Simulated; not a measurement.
# KNdS2, r2SCAN: a self-consistent calculation at fixed positions

Program: an electronic-structure code (development build), plane waves with its own PAW datasets. The cell is strained, with displaced atoms. It was generated, and needn't be a real material.

## Input

Lengths are in Å, energies in eV and positions fractional. Keys for the starting density, mixing and convergence are left out.

```yaml
crystal:
  lattice:
    - [4.157378, 0.006192, -0.021811]
    - [-2.073327, 3.53985, -0.03123]
    - [-2.115151, 1.092563, 7.33246]
  atoms:
    - { symbol: K, position: [0.978421, 0.011342, 0.985105] }
    - { symbol: Nd, position: [0.532865, 0.54937, 0.491294] }
    - { symbol: S, position: [0.213722, 0.784313, 0.708717] }
    - { symbol: S, position: [0.737788, 0.21046, 0.2909] }
kpoints:
  mp_grid: { grid: [5, 5, 3], shift: [0.0, 0.0, 0.0] }
magnetization:
  spin_polarized: false
scf:
  occupations: { method: fermi_dirac, width: 0.0129 }
  lower_state_search: standard
hamiltonian:
  pseudopotentials: { kind: paw }
  xc: r2scan
basis:
  ecutwfc: 500
```

## Result

- Free energy: -10704.5501 eV per cell, -2676.1375 eV per atom (its zero depends on the PAW datasets)
- Energy extrapolated to zero smearing: -10704.5459 eV per cell
- Valence electrons: 35
- k-points at the start of the run: 38
- Spin: not polarised

Electrons near each atom are the smooth valence density's integral over a sphere (radii in Å: K 1.40, Nd 1.40, S 1.32). The spheres may overlap, only waves up to 11 Å⁻¹ are summed, and the values aren't ionic charges.

| Atom | Electrons |
|---|---|
| K 1 | 7.86 |
| Nd 2 | 11.51 |
| S 3 | 5.39 |
| S 4 | 5.42 |

Long-wave Fourier components of the smooth valence density, as its integral over the cell times exp(-iG·r), in electrons:

| h k l | d, Å | Re | Im |
|---|---|---|---|
| 0 0 1 | 7.334 | -6.82 | 0.10 |
| 0 0 2 | 3.667 | 7.57 | 1.98 |
| 1 -1 -1 | 3.533 | -2.40 | 0.23 |
| 1 0 0 | 3.531 | -1.37 | 2.47 |
| 0 1 0 | 3.510 | -0.02 | 2.00 |
| 1 0 -1 | 3.434 | 6.51 | -2.75 |
| 1 -1 0 | 3.408 | 6.79 | 1.08 |
| 0 1 1 | 3.349 | 6.30 | -1.90 |
| 0 1 -1 | 3.010 | 15.9 | -3.07 |
| 1 -1 -2 | 2.997 | 16.8 | 0.78 |
| 1 0 1 | 2.978 | 16.3 | 0.95 |
| 1 0 -2 | 2.811 | 1.05 | 1.98 |
| 1 -1 1 | 2.781 | 1.13 | 0.80 |
| 0 1 2 | 2.728 | 0.18 | 1.74 |

This state isn't known to be the ground state.
